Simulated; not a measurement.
# Tm2O8Cr2, PBE: a self-consistent calculation at fixed positions

Program: an electronic-structure code (development build), plane waves with its own PAW datasets. The cell is disordered. It was generated, and needn't be a real material.

## Input

Lengths are in Å, energies in eV and positions fractional. Keys for the starting density, mixing and convergence are left out.

```yaml
crystal:
  lattice:
    - [5.269029, -1.198152, -0.433409]
    - [-1.182703, 5.899048, -0.802946]
    - [1.649801, 1.229162, 5.308807]
  atoms:
    - { symbol: Tm, position: [0.042147, 0.917782, 0.8268] }
    - { symbol: Tm, position: [0.144868, 0.458885, 0.570813] }
    - { symbol: O, position: [0.434434, 0.02565, 0.435021] }
    - { symbol: O, position: [0.999284, 0.530597, 0.166376] }
    - { symbol: O, position: [0.800303, 0.018173, 0.430557] }
    - { symbol: O, position: [0.214051, 0.009703, 0.226996] }
    - { symbol: O, position: [0.763998, 0.148521, 0.143234] }
    - { symbol: O, position: [0.704494, 0.323384, 0.381813] }
    - { symbol: O, position: [0.686968, 0.567281, 0.209307] }
    - { symbol: O, position: [0.57715, 0.05436, 0.787175] }
    - { symbol: Cr, position: [0.449049, 0.774196, 0.099331] }
    - { symbol: Cr, position: [0.564435, 0.415086, 0.86108] }
kpoints:
  mp_grid: { grid: [4, 3, 3], shift: [0.0, 0.5, 0.5] }
magnetization:
  spin_polarized: false
scf:
  occupations: { method: fermi_dirac }
  lower_state_search: "off"
hamiltonian:
  pseudopotentials: { kind: paw }
  xc: pbe
basis:
  ecutwfc: 420
```

## Result

- Free energy: -37091.7366 eV per cell, -3090.9781 eV per atom (its zero depends on the PAW datasets)
- Energy extrapolated to zero smearing: -37091.1840 eV per cell
- Valence electrons: 122
- k-points at the start of the run: 19
- Spin: not polarised

Electrons near each atom are the smooth valence density's integral over a sphere (radii in Å: Tm 1.40, O 0.95, Cr 1.40). The spheres may overlap, only waves up to 11 Å⁻¹ are summed, and the values aren't ionic charges.

| Atom | Electrons |
|---|---|
| Tm 1 | 20.73 |
| Tm 2 | 20.73 |
| O 3 | 5.33 |
| O 4 | 5.41 |
| O 5 | 5.28 |
| O 6 | 5.36 |
| O 7 | 5.33 |
| O 8 | 5.34 |
| O 9 | 5.41 |
| O 10 | 5.42 |
| Cr 11 | 12.99 |
| Cr 12 | 12.86 |

Long-wave Fourier components of the smooth valence density, as its integral over the cell times exp(-iG·r), in electrons:

| h k l | d, Å | Re | Im |
|---|---|---|---|
| 0 0 1 | 5.591 | 4.64 | 5.98 |
| 0 1 0 | 5.551 | 1.44 | 1.00 |
| 1 0 0 | 4.896 | 4.15 | -3.83 |
| 1 -1 0 | 4.742 | -8.43 | -1.56 |
| 0 1 1 | 4.157 | 13.2 | 17.9 |
| 1 0 1 | 4.079 | -0.91 | 21.0 |
| 1 -1 1 | 3.795 | 20.8 | -0.87 |
| 0 1 -1 | 3.752 | 8.67 | 13.9 |
| 1 -1 -1 | 3.461 | 4.84 | -32.8 |
| 1 0 -1 | 3.384 | -20.5 | -3.23 |
| 1 1 0 | 3.103 | 12.5 | 5.33 |
| 1 -2 0 | 2.986 | 7.10 | -19.1 |
| 1 1 1 | 2.940 | 2.06 | -5.00 |
| 0 0 2 | 2.796 | -6.23 | 2.32 |

This state isn't known to be the ground state.
